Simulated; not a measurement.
# EuPd3Ir, PBE: a self-consistent calculation at fixed positions

Program: an electronic-structure code (development build), plane waves with its own PAW datasets. The cell is a known structure type with other elements put in, at an estimated volume. It was generated, and needn't be a real material.

## Input

Lengths are in Å, energies in eV and positions fractional. Keys for the starting density, mixing and convergence are left out.

```yaml
crystal:
  lattice:
    - [4.349836, 0.0, 0.0]
    - [0.0, 4.349836, 0.0]
    - [0.0, 0.0, 4.349836]
  atoms:
    - { symbol: Eu, position: [0.0, 0.0, 0.0] }
    - { symbol: Pd, position: [0.0, 0.5, 0.5] }
    - { symbol: Pd, position: [0.5, 0.0, 0.5] }
    - { symbol: Pd, position: [0.5, 0.5, 0.0] }
    - { symbol: Ir, position: [0.5, 0.5, 0.5] }
kpoints:
  mp_grid: { grid: [4, 4, 4], shift: [0.5, 0.5, 0.5] }
magnetization:
  spin_polarized: false
scf:
  occupations: { method: fermi_dirac }
  lower_state_search: "off"
hamiltonian:
  pseudopotentials: { kind: paw }
  xc: pbe
basis:
  ecutwfc: 420
```

## Result

- Free energy: -41606.1194 eV per cell, -8321.2239 eV per atom (its zero depends on the PAW datasets)
- Energy extrapolated to zero smearing: -41605.6286 eV per cell
- Valence electrons: 88
- k-points at the start of the run: 4
- Spin: not polarised

Electrons near each atom are the smooth valence density's integral over a sphere (radii in Å: Eu 1.40, Pd 1.40, Ir 1.40). The spheres may overlap, only waves up to 11 Å⁻¹ are summed, and the values aren't ionic charges.

| Atom | Electrons |
|---|---|
| Eu 1 | 14.82 |
| Pd 2 | 18.17 |
| Pd 3 | 18.17 |
| Pd 4 | 18.17 |
| Ir 5 | 17.85 |

Long-wave Fourier components of the smooth valence density, as its integral over the cell times exp(-iG·r), in electrons:

| h k l | d, Å | Re | Im |
|---|---|---|---|
| 0 0 1 | 4.350 | -14.9 | 0.00 |
| 0 1 0 | 4.350 | -14.9 | 0.00 |
| 1 0 0 | 4.350 | -14.9 | 0.00 |
| 0 1 1 | 3.076 | 8.12 | 0.00 |
| 0 1 -1 | 3.076 | 8.12 | 0.00 |
| 1 0 1 | 3.076 | 8.12 | 0.00 |
| 1 0 -1 | 3.076 | 8.12 | 0.00 |
| 1 1 0 | 3.076 | 8.12 | 0.00 |
| 1 -1 0 | 3.076 | 8.12 | 0.00 |
| 1 1 1 | 2.511 | 29.6 | 0.00 |
| 1 1 -1 | 2.511 | 29.6 | 0.00 |
| 1 -1 1 | 2.511 | 29.6 | 0.00 |
| 1 -1 -1 | 2.511 | 29.6 | 0.00 |
| 0 0 2 | 2.175 | 38.3 | 0.00 |

This state isn't known to be the ground state.
